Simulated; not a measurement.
# Y2F6, PBE: a self-consistent calculation at fixed positions

Program: an electronic-structure code (development build), plane waves with its own PAW datasets. The cell is a known structure type with other elements put in, then strained and with its atoms displaced. It was generated, and needn't be a real material.

## Input

Lengths are in Å, energies in eV and positions fractional. Keys for the starting density, mixing and convergence are left out.

```yaml
crystal:
  lattice:
    - [-0.096869, -2.953811, 4.251116]
    - [2.431399, -1.74119, -4.32744]
    - [3.331106, 1.858384, 4.279633]
  atoms:
    - { symbol: "Y", position: [0.005897, 0.989266, 0.99647] }
    - { symbol: "Y", position: [0.506573, 0.483409, 0.487265] }
    - { symbol: F, position: [0.383118, 0.893621, 0.730971] }
    - { symbol: F, position: [0.048904, 0.223817, 0.773275] }
    - { symbol: F, position: [0.794714, 0.625927, 0.70938] }
    - { symbol: F, position: [0.61652, 0.090939, 0.231934] }
    - { symbol: F, position: [0.903494, 0.753429, 0.210115] }
    - { symbol: F, position: [0.24252, 0.411172, 0.261835] }
kpoints:
  mp_grid: { grid: [4, 4, 4], shift: [0.0, 0.0, 0.5] }
magnetization:
  spin_polarized: false
scf:
  occupations: { method: fermi_dirac }
  lower_state_search: "off"
hamiltonian:
  pseudopotentials: { kind: paw }
  xc: pbe
basis:
  ecutwfc: 420
```

## Result

- Free energy: -12561.2979 eV per cell, -1570.1622 eV per atom (its zero depends on the PAW datasets)
- Energy extrapolated to zero smearing: -12561.2979 eV per cell
- Valence electrons: 64
- k-points at the start of the run: 32
- Spin: not polarised

Electrons near each atom are the smooth valence density's integral over a sphere (radii in Å: Y 1.40, F 0.96). The spheres may overlap, only waves up to 11 Å⁻¹ are summed, and the values aren't ionic charges.

| Atom | Electrons |
|---|---|
| Y 1 | 9.82 |
| Y 2 | 9.17 |
| F 3 | 6.78 |
| F 4 | 6.76 |
| F 5 | 6.83 |
| F 6 | 6.78 |
| F 7 | 6.83 |
| F 8 | 6.79 |

Long-wave Fourier components of the smooth valence density, as its integral over the cell times exp(-iG·r), in electrons:

| h k l | d, Å | Re | Im |
|---|---|---|---|
| 0 0 1 | 4.950 | 0.49 | -0.47 |
| 1 0 0 | 4.356 | 4.01 | 1.45 |
| 0 1 0 | 4.342 | 1.79 | 1.45 |
| 1 -1 1 | 4.285 | 2.17 | -0.34 |
| 0 1 -1 | 3.927 | 17.7 | -2.19 |
| 1 -1 0 | 3.900 | 13.4 | -0.53 |
| 1 0 1 | 3.769 | 16.3 | 2.96 |
| 1 0 -1 | 2.929 | 10.4 | -2.52 |
| 0 1 1 | 2.853 | 9.12 | 1.79 |
| 1 -1 2 | 2.831 | 3.97 | -1.31 |
| 1 -2 1 | 2.630 | -5.70 | -2.46 |
| 1 1 0 | 2.620 | -3.98 | 1.27 |
| 2 -1 1 | 2.587 | -7.12 | -2.40 |
| 0 1 -2 | 2.514 | -7.55 | 0.40 |

This state isn't known to be the ground state.
